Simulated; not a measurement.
# Cl3Al, PBEsol: a self-consistent calculation at fixed positions

Program: an electronic-structure code (development build), plane waves with its own PAW datasets. The cell is strained, with displaced atoms. It was generated, and needn't be a real material.

## Input

Lengths are in Å, energies in eV and positions fractional. Keys for the starting density, mixing and convergence are left out.

```yaml
crystal:
  lattice:
    - [3.402503, 0.00229, 0.005317]
    - [-1.699269, 2.949186, -0.016847]
    - [0.01302, -0.040121, 8.46445]
  atoms:
    - { symbol: Cl, position: [0.995274, 0.002263, 0.012191] }
    - { symbol: Cl, position: [0.336156, 0.669432, 0.341884] }
    - { symbol: Cl, position: [0.68909, 0.328244, 0.668125] }
    - { symbol: Al, position: [0.005067, 0.015325, 0.504935] }
kpoints:
  mp_grid: { grid: [6, 6, 2], shift: [0.0, 0.0, 0.5] }
magnetization:
  spin_polarized: false
scf:
  occupations: { method: fermi_dirac }
  lower_state_search: "off"
hamiltonian:
  pseudopotentials: { kind: paw }
  xc: pbesol
basis:
  ecutwfc: 420
```

## Result

- Free energy: -3709.3789 eV per cell, -927.3447 eV per atom (its zero depends on the PAW datasets)
- Energy extrapolated to zero smearing: -3709.3370 eV per cell
- Valence electrons: 24
- k-points at the start of the run: 36
- Spin: not polarised

Electrons near each atom are the smooth valence density's integral over a sphere (radii in Å: Cl 1.28, Al 1.40). The spheres may overlap, only waves up to 11 Å⁻¹ are summed, and the values aren't ionic charges.

| Atom | Electrons |
|---|---|
| Cl 1 | 5.99 |
| Cl 2 | 6.23 |
| Cl 3 | 6.24 |
| Al 4 | 2.29 |

Long-wave Fourier components of the smooth valence density, as the integral over the cell of the density times exp(-iG·r), in electrons:

| h k l | d, Å | Re | Im |
|---|---|---|---|
| 0 0 1 | 8.464 | -2.31 | -0.23 |
| 0 0 2 | 4.232 | 1.86 | -0.57 |
| 0 1 0 | 2.950 | 0.58 | -0.11 |
| 1 0 0 | 2.949 | 0.80 | 0.33 |
| 1 -1 0 | 2.946 | -0.07 | 0.51 |
| 0 0 3 | 2.821 | 8.83 | -1.26 |
| 0 1 -1 | 2.794 | -0.24 | 0.09 |
| 1 -1 1 | 2.789 | 8.92 | -0.86 |
| 1 0 -1 | 2.787 | 8.90 | 0.03 |
| 1 0 1 | 2.783 | -0.41 | 0.23 |
| 0 1 1 | 2.778 | 8.89 | -0.38 |
| 1 -1 -1 | 2.776 | 0.39 | 0.48 |
| 0 1 -2 | 2.431 | 7.20 | 0.67 |
| 1 -1 2 | 2.426 | 0.06 | 0.11 |

This state isn't known to be the ground state.
